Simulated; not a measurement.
# Si6Zr3Cu4, r2SCAN: a self-consistent calculation at fixed positions

Program: an electronic-structure code (development build), plane waves with its own PAW datasets. The cell is strained, with displaced atoms. It was generated, and needn't be a real material.

## Input

Lengths are in Å, energies in eV and positions fractional. Keys for the starting density, mixing and convergence are left out.

```yaml
crystal:
  lattice:
    - [0.185774, 3.796536, 0.099624]
    - [3.668946, 0.185774, 0.048693]
    - [1.743537, 1.615059, -13.946846]
  atoms:
    - { symbol: Si, position: [0.804125, 0.945153, 0.284771] }
    - { symbol: Si, position: [0.25934, 0.172651, 0.677415] }
    - { symbol: Zr, position: [0.947842, 0.992494, 0.000935] }
    - { symbol: Si, position: [0.676274, 0.259129, 0.507232] }
    - { symbol: Si, position: [0.221882, 0.78308, 0.518822] }
    - { symbol: Si, position: [0.482939, 0.474613, 0.090952] }
    - { symbol: Si, position: [0.566951, 0.584348, 0.918331] }
    - { symbol: Cu, position: [0.507381, 0.1387, 0.854631] }
    - { symbol: Cu, position: [0.097842, 0.555187, 0.823142] }
    - { symbol: Cu, position: [0.325648, 0.881631, 0.190152] }
    - { symbol: Cu, position: [0.917893, 0.355937, 0.184008] }
    - { symbol: Zr, position: [0.292536, 0.320509, 0.347414] }
    - { symbol: Zr, position: [0.709244, 0.728158, 0.655383] }
kpoints:
  mp_grid: { grid: [5, 5, 2], shift: [0.5, 0.0, 0.5] }
magnetization:
  spin_polarized: false
scf:
  occupations: { method: fermi_dirac }
  lower_state_search: "off"
hamiltonian:
  pseudopotentials: { kind: paw }
  xc: r2scan
basis:
  ecutwfc: 500
```

## Result

- Free energy: -42945.4453 eV per cell, -3303.4958 eV per atom (its zero depends on the PAW datasets)
- Energy extrapolated to zero smearing: -42945.3837 eV per cell
- Valence electrons: 136
- k-points at the start of the run: 25
- Spin: not polarised

Electrons near each atom are the smooth valence density's integral over a sphere (radii in Å: Si 1.40, Zr 1.40, Cu 1.40). The spheres may overlap, only waves up to 11 Å⁻¹ are summed, and the values aren't ionic charges.

| Atom | Electrons |
|---|---|
| Si 1 | 4.11 |
| Si 2 | 3.65 |
| Zr 3 | 10.12 |
| Si 4 | 3.46 |
| Si 5 | 3.50 |
| Si 6 | 3.92 |
| Si 7 | 4.42 |
| Cu 8 | 19.41 |
| Cu 9 | 19.01 |
| Cu 10 | 19.28 |
| Cu 11 | 19.42 |
| Zr 12 | 10.14 |
| Zr 13 | 10.42 |

Long-wave Fourier components of the smooth valence density, as its integral over the cell times exp(-iG·r), in electrons:

| h k l | d, Å | Re | Im |
|---|---|---|---|
| 0 0 1 | 14.004 | 29.1 | -2.77 |
| 0 0 2 | 7.002 | -33.4 | 3.80 |
| 0 0 3 | 4.668 | -38.7 | 18.1 |
| 1 0 0 | 3.770 | 3.35 | -11.9 |
| 1 0 1 | 3.720 | -1.57 | -9.50 |
| 0 1 0 | 3.635 | -0.08 | -7.76 |
| 0 1 1 | 3.614 | -0.95 | -11.1 |
| 1 0 -1 | 3.567 | 12.4 | 4.93 |
| 0 0 4 | 3.501 | -19.8 | 8.21 |
| 1 0 2 | 3.442 | 10.2 | 2.27 |
| 0 1 -1 | 3.430 | 12.0 | 1.04 |
| 0 1 2 | 3.378 | 25.2 | -3.46 |
| 1 0 -2 | 3.209 | -14.0 | 21.0 |
| 0 1 -2 | 3.093 | -5.35 | 4.98 |

This state isn't known to be the ground state.
